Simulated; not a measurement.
# Cd2Sb2Ca, PBE: a self-consistent calculation at fixed positions

Program: an electronic-structure code (development build), plane waves with its own PAW datasets. The cell is disordered. It was generated, and needn't be a real material.

## Input

Lengths are in Å, energies in eV and positions fractional. Keys for the starting density, mixing and convergence are left out.

```yaml
crystal:
  lattice:
    - [5.08517, -0.269135, 1.011266]
    - [-0.479619, 5.246161, -1.375743]
    - [-0.705714, 0.082139, 5.641695]
  atoms:
    - { symbol: Cd, position: [0.246539, 0.541861, 0.013828] }
    - { symbol: Cd, position: [0.990221, 0.029555, 0.155901] }
    - { symbol: Sb, position: [0.055063, 0.765134, 0.562738] }
    - { symbol: Sb, position: [0.572015, 0.974508, 0.796167] }
    - { symbol: Ca, position: [0.524305, 0.347979, 0.431294] }
kpoints:
  mp_grid: { grid: [4, 4, 3], shift: [0.5, 0.5, 0.0] }
magnetization:
  spin_polarized: false
scf:
  occupations: { method: fermi_dirac }
  lower_state_search: "off"
hamiltonian:
  pseudopotentials: { kind: paw }
  xc: pbe
basis:
  ecutwfc: 420
```

## Result

- Free energy: -31295.4594 eV per cell, -6259.0919 eV per atom (its zero depends on the PAW datasets)
- Energy extrapolated to zero smearing: -31295.4180 eV per cell
- Valence electrons: 80
- k-points at the start of the run: 24
- Spin: not polarised

Electrons near each atom are the smooth valence density's integral over a sphere (radii in Å: Cd 1.40, Sb 1.40, Ca 1.40). The spheres may overlap, only waves up to 11 Å⁻¹ are summed, and the values aren't ionic charges.

| Atom | Electrons |
|---|---|
| Cd 1 | 18.66 |
| Cd 2 | 18.70 |
| Sb 3 | 13.05 |
| Sb 4 | 13.04 |
| Ca 5 | 8.36 |

Long-wave Fourier components of the smooth valence density, as its integral over the cell times exp(-iG·r), in electrons:

| h k l | d, Å | Re | Im |
|---|---|---|---|
| 0 0 1 | 5.537 | 12.0 | -2.57 |
| 0 1 0 | 5.223 | 9.06 | 9.06 |
| 1 0 0 | 5.099 | 10.4 | -13.7 |
| 0 1 -1 | 4.293 | 9.73 | -3.01 |
| 1 -1 0 | 4.015 | 2.30 | 8.66 |
| 1 0 1 | 3.809 | -0.34 | -26.5 |
| 1 0 -1 | 3.695 | 6.05 | 4.18 |
| 1 -1 1 | 3.592 | 1.46 | 10.5 |
| 0 1 1 | 3.444 | -10.2 | -1.35 |
| 1 1 0 | 3.367 | 16.8 | 28.1 |
| 1 1 -1 | 3.043 | 5.31 | 21.6 |
| 1 -1 -1 | 2.991 | 1.00 | 47.8 |
| 0 0 2 | 2.768 | 10.0 | -11.4 |
| 1 1 1 | 2.735 | -2.46 | -16.4 |

This state isn't known to be the ground state.
